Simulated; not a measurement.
# PrSn3, r2SCAN +U: a self-consistent calculation at fixed positions

Program: an electronic-structure code (development build), plane waves with its own PAW datasets. The cell is a known structure type with other elements put in, then strained and with its atoms displaced. It was generated, and needn't be a real material.

## Input

Lengths are in Å, energies in eV and positions fractional. Keys for the starting density, mixing and convergence are left out.

```yaml
crystal:
  lattice:
    - [4.57374, -0.003111, 0.040399]
    - [-0.003111, 4.539252, 0.0625]
    - [0.040399, 0.0625, 4.576843]
  atoms:
    - { symbol: Pr, position: [0.004771, 0.982337, 0.991709] }
    - { symbol: Sn, position: [0.998435, 0.499242, 0.501986] }
    - { symbol: Sn, position: [0.498986, 0.979872, 0.512909] }
    - { symbol: Sn, position: [0.495494, 0.501353, 0.010976] }
kpoints:
  mp_grid: { grid: [4, 4, 4], shift: [0.0, 0.0, 0.0] }
magnetization:
  spin_polarized: false
scf:
  occupations: { method: fermi_dirac }
hamiltonian:
  pseudopotentials: { kind: paw }
  xc: r2scan
  hubbard:
    projectors: all-electron-ortho-atomic
    sites: [{ species: Pr, l: f, u_eff: 6.42 }]
basis:
  ecutwfc: 500
```

## Result

- Free energy: -25063.5673 eV per cell, -6265.8918 eV per atom (its zero depends on the PAW datasets)
- Energy extrapolated to zero smearing: -25063.5401 eV per cell
- Valence electrons: 55
- k-points at the start of the run: 36
- Spin: not polarised

Electrons near each atom are the smooth valence density's integral over a sphere (radii in Å: Pr 1.40, Sn 1.40). The spheres may overlap, only waves up to 11 Å⁻¹ are summed, and the values aren't ionic charges.

| Atom | Electrons |
|---|---|
| Pr 1 | 10.52 |
| Sn 2 | 12.34 |
| Sn 3 | 12.35 |
| Sn 4 | 12.34 |

Eigenvalues of the Hubbard occupation matrices (for one spin):

- Pr 1 4f: 0.01 0.01 0.01 0.01 0.02 0.02 0.99

Long-wave Fourier components of the smooth valence density, as its integral over the cell times exp(-iG·r), in electrons:

| h k l | d, Å | Re | Im |
|---|---|---|---|
| 0 0 1 | 4.575 | -2.08 | 0.73 |
| 1 0 0 | 4.573 | -2.08 | -0.53 |
| 0 1 0 | 4.538 | -2.23 | 2.35 |
| 0 1 1 | 3.267 | -2.64 | 1.25 |
| 1 0 1 | 3.263 | -2.60 | -0.13 |
| 1 -1 0 | 3.224 | -2.62 | 0.44 |
| 1 1 0 | 3.218 | -2.56 | -0.60 |
| 1 0 -1 | 3.206 | -2.64 | -0.78 |
| 0 1 -1 | 3.179 | -2.46 | -1.78 |
| 1 1 1 | 2.673 | 26.5 | 0.65 |
| 1 -1 -1 | 2.644 | 26.1 | -0.25 |
| 1 -1 1 | 2.627 | 25.8 | -2.12 |
| 1 1 -1 | 2.594 | 25.4 | 2.46 |
| 0 0 2 | 2.288 | 21.7 | -1.66 |

This state isn't known to be the ground state.
